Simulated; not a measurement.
# H6Al6B6Be4Li4Sb4, a composed functional: a self-consistent calculation at fixed positions

Program: an electronic-structure code (development build), plane waves with its own PAW datasets. The cell is a stack of two films. It was generated, and needn't be a real material.

## Input

Lengths are in Å, energies in eV and positions fractional. Keys for the starting density, mixing and convergence are left out.

```yaml
crystal:
  lattice:
    - [7.03542, 0.012858, -0.011824]
    - [-0.297796, 3.578715, -0.003493]
    - [-0.02636, -0.017601, 15.734743]
  atoms:
    - { symbol: H, position: [0.62039, 0.409602, 0.063299] }
    - { symbol: H, position: [0.787552, 0.465366, 0.197922] }
    - { symbol: H, position: [0.957105, 0.549794, 0.331962] }
    - { symbol: H, position: [0.99871, 0.58934, 0.078097] }
    - { symbol: H, position: [0.165238, 0.675863, 0.21567] }
    - { symbol: H, position: [0.341986, 0.75607, 0.354041] }
    - { symbol: Al, position: [0.353608, 0.726062, 0.018725] }
    - { symbol: Al, position: [0.523864, 0.839404, 0.158471] }
    - { symbol: Al, position: [0.682669, 0.919657, 0.297329] }
    - { symbol: Al, position: [0.267225, 0.197671, 0.118755] }
    - { symbol: Al, position: [0.433134, 0.305043, 0.253869] }
    - { symbol: Al, position: [0.60158, 0.379825, 0.394215] }
    - { symbol: B, position: [0.780044, 0.968638, 0.11373] }
    - { symbol: B, position: [0.95932, 0.069608, 0.254918] }
    - { symbol: B, position: [0.12564, 0.144613, 0.391337] }
    - { symbol: B, position: [0.827845, 0.00504, 0.021947] }
    - { symbol: B, position: [0.999725, 0.088602, 0.160317] }
    - { symbol: B, position: [0.161224, 0.166873, 0.298776] }
    - { symbol: Be, position: [0.478679, 0.790025, 0.501062] }
    - { symbol: Be, position: [0.467904, 0.256292, 0.763606] }
    - { symbol: Be, position: [0.962865, 0.766735, 0.674869] }
    - { symbol: Be, position: [0.978637, 0.291337, 0.945463] }
    - { symbol: Li, position: [0.636251, 0.284681, 0.585318] }
    - { symbol: Li, position: [0.63534, 0.776207, 0.859174] }
    - { symbol: Li, position: [0.13856, 0.266321, 0.58795] }
    - { symbol: Li, position: [0.127051, 0.787021, 0.854955] }
    - { symbol: Sb, position: [0.853919, 0.769793, 0.492066] }
    - { symbol: Sb, position: [0.848833, 0.292868, 0.767231] }
    - { symbol: Sb, position: [0.358221, 0.782917, 0.675121] }
    - { symbol: Sb, position: [0.359776, 0.278303, 0.948006] }
kpoints:
  mp_grid: { grid: [3, 5, 2], shift: [0.0, 0.5, 0.5] }
magnetization:
  spin_polarized: false
scf:
  occupations: { method: fermi_dirac }
  lower_state_search: "off"
hamiltonian:
  pseudopotentials: { kind: paw }
  xc: { exchange: { b88: 0.51, rpw86: 0.49 }, correlation: pbe }
basis:
  ecutwfc: 420
```

## Result

- Free energy: -31553.2575 eV per cell, -1051.7752 eV per atom (its zero depends on the PAW datasets)
- Energy extrapolated to zero smearing: -31553.1019 eV per cell
- Valence electrons: 122
- k-points at the start of the run: 15
- Spin: not polarised

Electrons near each atom are the smooth valence density's integral over a sphere (radii in Å: H 0.66, Al 1.40, B 1.15, Be 1.31, Li 1.40, Sb 1.40). The spheres may overlap, only waves up to 11 Å⁻¹ are summed, and the values aren't ionic charges.

| Atom | Electrons |
|---|---|
| H 1 | 0.54 |
| H 2 | 0.51 |
| H 3 | 0.49 |
| H 4 | 0.49 |
| H 5 | 0.51 |
| H 6 | 0.51 |
| Al 7 | 3.45 |
| Al 8 | 2.82 |
| Al 9 | 2.57 |
| Al 10 | 2.67 |
| Al 11 | 2.71 |
| Al 12 | 2.32 |
| B 13 | 3.27 |
| B 14 | 3.28 |
| B 15 | 2.64 |
| B 16 | 2.86 |
| B 17 | 3.17 |
| B 18 | 3.37 |
| Be 19 | 1.50 |
| Be 20 | 1.82 |
| Be 21 | 1.73 |
| Be 22 | 1.73 |
| Li 23 | 2.79 |
| Li 24 | 2.68 |
| Li 25 | 2.68 |
| Li 26 | 2.73 |
| Sb 27 | 13.12 |
| Sb 28 | 13.27 |
| Sb 29 | 13.29 |
| Sb 30 | 13.82 |

Long-wave Fourier components of the smooth valence density, as its integral over the cell times exp(-iG·r), in electrons:

| h k l | d, Å | Re | Im |
|---|---|---|---|
| 0 0 1 | 15.735 | -0.04 | 14.8 |
| 0 0 2 | 7.867 | -1.37 | -1.63 |
| 1 0 0 | 7.012 | 1.80 | 1.41 |
| 1 0 -1 | 6.413 | -10.6 | -6.12 |
| 1 0 1 | 6.397 | -6.83 | -16.4 |
| 0 0 3 | 5.245 | 2.82 | -2.09 |
| 1 0 -2 | 5.244 | -1.14 | -3.20 |
| 1 0 2 | 5.226 | -5.34 | 2.72 |
| 1 0 -3 | 4.207 | -33.5 | -16.2 |
| 1 0 3 | 4.193 | -0.49 | -35.2 |
| 0 0 4 | 3.934 | 13.9 | 11.3 |
| 0 1 0 | 3.579 | 5.27 | -3.08 |
| 2 0 0 | 3.506 | -7.85 | 31.6 |
| 0 1 -1 | 3.492 | -2.15 | -13.5 |

This state isn't known to be the ground state.
